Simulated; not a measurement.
# Se4Tl2Fe2, r2SCAN with spin-orbit coupling: a self-consistent calculation at fixed positions

Program: an electronic-structure code (development build), plane waves with its own PAW datasets. The cell is a crystal's, with a point defect. It was generated, and needn't be a real material.

## Input

Lengths are in Å, energies in eV and positions fractional. Keys for the starting density, mixing and convergence are left out.

```yaml
crystal:
  lattice:
    - [0.027814, 5.534801, 0.005413]
    - [5.740466, -2.737071, -0.099241]
    - [3.327184, 0.010823, -6.202993]
  atoms:
    - { symbol: Se, position: [0.540661, 0.075505, 0.716023] }
    - { symbol: Se, position: [0.455417, 0.930547, 0.285809] }
    - { symbol: Tl, position: [0.190967, 0.346643, 0.382504] }
    - { symbol: Tl, position: [0.827908, 0.645961, 0.640926] }
    - { symbol: Fe, position: [0.250823, 0.010189, 0.001752], spin: 4, spin_axis: [0.15222, 0.79162, 0.59175] }
    - { symbol: Se, position: [0.747459, 0.998986, 0.006928] }
    - { symbol: Fe, position: [0.191198, 0.359419, 0.898901], spin: 4, spin_axis: [0.15222, 0.79162, 0.59175] }
    - { symbol: Se, position: [0.810627, 0.649377, 0.101692] }
kpoints:
  mp_grid: { grid: [4, 4, 3], shift: [0.0, 0.5, 0.0] }
magnetization:
  noncollinear: true
  spin_orbit: true
scf:
  occupations: { method: fermi_dirac }
hamiltonian:
  pseudopotentials: { kind: paw_fr }
  xc: r2scan
basis:
  ecutwfc: 500
```

## Result

- Free energy: -53716.4824 eV per cell, -6714.5603 eV per atom (its zero depends on the PAW datasets)
- Energy extrapolated to zero smearing: -53716.4381 eV per cell
- Valence electrons: 122
- k-points at the start of the run: 48
- Spin: spinor wavefunctions
- Total spin moment of the cell: about (0.9, 4.8, 3.5) μB

Electrons near each atom are the smooth valence density's integral over a sphere (radii in Å: Se 1.40, Tl 1.40, Fe 1.40). The spheres may overlap, only waves up to 11 Å⁻¹ are summed, and the values aren't ionic charges. The spin moments are the program's own, under a smooth weight round each atom that overlaps its neighbours', so an atom can show some of a neighbour's spin and they needn't add up to the total.

| Atom | Electrons | Spin moment (x, y, z), μB |
|---|---|---|
| Se 1 | 15.16 | 0.01, 0.04, 0.03 |
| Se 2 | 15.21 | 0.01, 0.05, 0.04 |
| Tl 3 | 11.18 | 0.00, 0.00, 0.00 |
| Tl 4 | 11.20 | 0.00, 0.00, 0.00 |
| Fe 5 | 15.96 | 0.42, 2.17, 1.63 |
| Se 6 | 15.53 | 0.00, -0.02, -0.01 |
| Fe 7 | 15.37 | 0.43, 2.25, 1.68 |
| Se 8 | 15.25 | 0.01, 0.03, 0.02 |

Long-wave Fourier components of the smooth valence density, as the integral over the cell of the density times exp(-iG·r), in electrons:

| h k l | d, Å | Re | Im |
|---|---|---|---|
| 0 0 1 | 6.146 | 30.9 | 0.41 |
| 0 1 1 | 5.383 | 30.1 | -1.78 |
| 0 1 0 | 5.025 | 23.4 | -1.35 |
| 1 0 0 | 4.869 | -8.19 | -1.49 |
| 1 -1 0 | 4.828 | -2.31 | -1.60 |
| 1 0 1 | 4.343 | 3.85 | 1.47 |
| 1 -1 -1 | 4.325 | 7.49 | 0.33 |
| 0 1 2 | 3.484 | 27.4 | -3.72 |
| 1 0 -1 | 3.444 | 10.2 | -0.78 |
| 1 -1 1 | 3.424 | 12.6 | -0.69 |
| 0 1 -1 | 3.200 | 1.19 | 1.80 |
| 1 1 1 | 3.163 | -21.2 | -1.34 |
| 1 -2 -1 | 3.134 | -16.9 | -2.01 |
| 0 0 2 | 3.073 | 8.29 | -0.36 |

This state isn't known to be the ground state.
